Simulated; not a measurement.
# Ba2Au4S4, a composed functional: a self-consistent calculation at fixed positions

Program: an electronic-structure code (development build), plane waves with its own PAW datasets. The cell matches entry 4345844 of the Crystallography Open Database, at 0.989 times its volume per atom.

## Input

Lengths are in Å, energies in eV and positions fractional. Keys for the starting density, mixing and convergence are left out.

```yaml
crystal:
  lattice:
    - [0.0, 6.365729, 0.0]
    - [6.365729, 0.0, 0.0]
    - [3.182865, 3.182865, -6.369595]
  atoms:
    - { symbol: Ba, position: [0.375, 0.625, 0.75] }
    - { symbol: Ba, position: [0.625, 0.375, 0.25] }
    - { symbol: Au, position: [0.0, 0.5, 0.5] }
    - { symbol: Au, position: [0.5, 0.0, 0.0] }
    - { symbol: Au, position: [0.0, 0.0, 0.5] }
    - { symbol: Au, position: [0.0, 0.0, 0.0] }
    - { symbol: S, position: [0.1303, 0.3803, 0.2394] }
    - { symbol: S, position: [0.3803, 0.1303, 0.7394] }
    - { symbol: S, position: [0.8697, 0.6197, 0.7606] }
    - { symbol: S, position: [0.6197, 0.8697, 0.2606] }
kpoints:
  mp_grid: { grid: [2, 2, 2], shift: [0, 0, 0] }
magnetization:
  spin_polarized: false
scf:
  occupations: { method: gaussian, width: 0.0267 }
hamiltonian:
  pseudopotentials: { kind: paw }
  xc:
    exchange: pbe
    correlation: pbe
    exx: { coeff: 0.167, omega: 0.177 }
total_charge: 1
basis:
  ecutwfc: 420
```

## Result

The hybrid ran on the mesh above. Its free energy and density were then corrected to a 3×3×3 mesh, by adding the change that a PBE run showed between the two meshes.

- Free energy: -68138.5800 eV per cell, -6813.8580 eV per atom (its zero depends on the PAW datasets)
- Valence electrons: 119
- k-points at the start of the run: 4
- Spin: not polarised

Electrons near each atom are the smooth valence density's integral over a sphere (radii in Å: Ba 1.40, Au 1.40, S 1.32). The spheres may overlap, only waves up to 11 Å⁻¹ are summed, and the values aren't ionic charges.

| Atom | Electrons |
|---|---|
| Ba 1 | 7.32 |
| Ba 2 | 7.32 |
| Au 3 | 17.89 |
| Au 4 | 17.89 |
| Au 5 | 17.89 |
| Au 6 | 17.89 |
| S 7 | 5.49 |
| S 8 | 5.49 |
| S 9 | 5.49 |
| S 10 | 5.49 |

Long-wave Fourier components of the smooth valence density, as its integral over the cell times exp(-iG·r), in electrons:

| h k l | d, Å | Re | Im |
|---|---|---|---|
| 0 1 0 | 5.694 | 22.5 | 0.00 |
| 0 1 1 | 5.694 | 22.5 | 0.00 |
| 1 0 0 | 5.694 | 22.5 | 0.00 |
| 1 0 1 | 5.694 | -22.5 | 0.00 |
| 1 1 0 | 3.676 | -4.48 | 0.00 |
| 1 1 2 | 3.676 | 4.48 | 0.00 |
| 1 -1 1 | 3.676 | 4.48 | 0.00 |
| 1 -1 -1 | 3.676 | -4.48 | 0.00 |
| 0 1 2 | 3.533 | 31.7 | 0.00 |
| 0 1 -1 | 3.533 | 31.7 | 0.00 |
| 1 0 2 | 3.533 | 31.7 | 0.00 |
| 1 0 -1 | 3.533 | -31.7 | 0.00 |
| 0 0 2 | 3.185 | 30.0 | 0.00 |
| 0 2 1 | 3.183 | 19.0 | 0.00 |

This state isn't known to be the ground state.
